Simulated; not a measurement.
# CuCl2Ca2F2, PBE: a self-consistent calculation at fixed positions

Program: an electronic-structure code (development build), plane waves with its own PAW datasets. The cell is a known structure type with other elements put in, then strained and with its atoms displaced. It was generated, and needn't be a real material.

## Input

Lengths are in Å, energies in eV and positions fractional. Keys for the starting density, mixing and convergence are left out.

```yaml
crystal:
  lattice:
    - [-0.002491, 4.037786, 0.004851]
    - [4.008606, -0.002491, -0.038812]
    - [2.078474, 2.008221, -7.85916]
  atoms:
    - { symbol: Cu, position: [0.481286, 0.515519, 0.989432] }
    - { symbol: Cl, position: [0.350313, 0.289383, 0.359413] }
    - { symbol: Cl, position: [0.709965, 0.657578, 0.635617] }
    - { symbol: Ca, position: [0.125455, 0.092917, 0.792186] }
    - { symbol: Ca, position: [0.885599, 0.951505, 0.206107] }
    - { symbol: F, position: [0.496641, 0.036076, 0.988785] }
    - { symbol: F, position: [0.987203, 0.479307, 0.004908] }
kpoints:
  mp_grid: { grid: [5, 5, 3], shift: [0.0, 0.5, 0.0] }
magnetization:
  spin_polarized: false
scf:
  occupations: { method: fermi_dirac }
  lower_state_search: "off"
hamiltonian:
  pseudopotentials: { kind: paw }
  xc: pbe
total_charge: 1
basis:
  ecutwfc: 420
```

## Result

- Free energy: -14051.4476 eV per cell, -2007.3497 eV per atom (its zero depends on the PAW datasets)
- Energy extrapolated to zero smearing: -14051.4446 eV per cell
- Valence electrons: 66
- k-points at the start of the run: 38
- Spin: not polarised

Electrons near each atom are the smooth valence density's integral over a sphere (radii in Å: Cu 1.40, Cl 1.28, Ca 1.40, F 0.96). The spheres may overlap, only waves up to 11 Å⁻¹ are summed, and the values aren't ionic charges.

| Atom | Electrons |
|---|---|
| Cu 1 | 18.79 |
| Cl 2 | 6.15 |
| Cl 3 | 6.13 |
| Ca 4 | 8.23 |
| Ca 5 | 8.27 |
| F 6 | 6.73 |
| F 7 | 6.73 |

Long-wave Fourier components of the smooth valence density, as its integral over the cell times exp(-iG·r), in electrons:

| h k l | d, Å | Re | Im |
|---|---|---|---|
| 0 0 1 | 7.841 | 27.9 | 1.36 |
| 0 0 2 | 3.921 | 14.9 | 2.44 |
| 1 0 0 | 3.913 | -10.3 | -1.10 |
| 1 0 1 | 3.908 | -8.29 | -2.85 |
| 0 1 1 | 3.901 | -11.6 | -3.01 |
| 0 1 0 | 3.865 | -7.95 | -2.93 |
| 0 1 2 | 3.211 | -14.1 | 0.95 |
| 1 0 -1 | 3.199 | -13.1 | -1.19 |
| 1 0 2 | 3.192 | -10.3 | -5.66 |
| 0 1 -1 | 3.151 | -9.65 | 1.30 |
| 1 -1 0 | 2.846 | 19.6 | 0.85 |
| 1 1 1 | 2.843 | 20.6 | -0.86 |
| 1 -1 -1 | 2.689 | -0.18 | 2.56 |
| 1 1 2 | 2.683 | 1.56 | 1.33 |

This state isn't known to be the ground state.
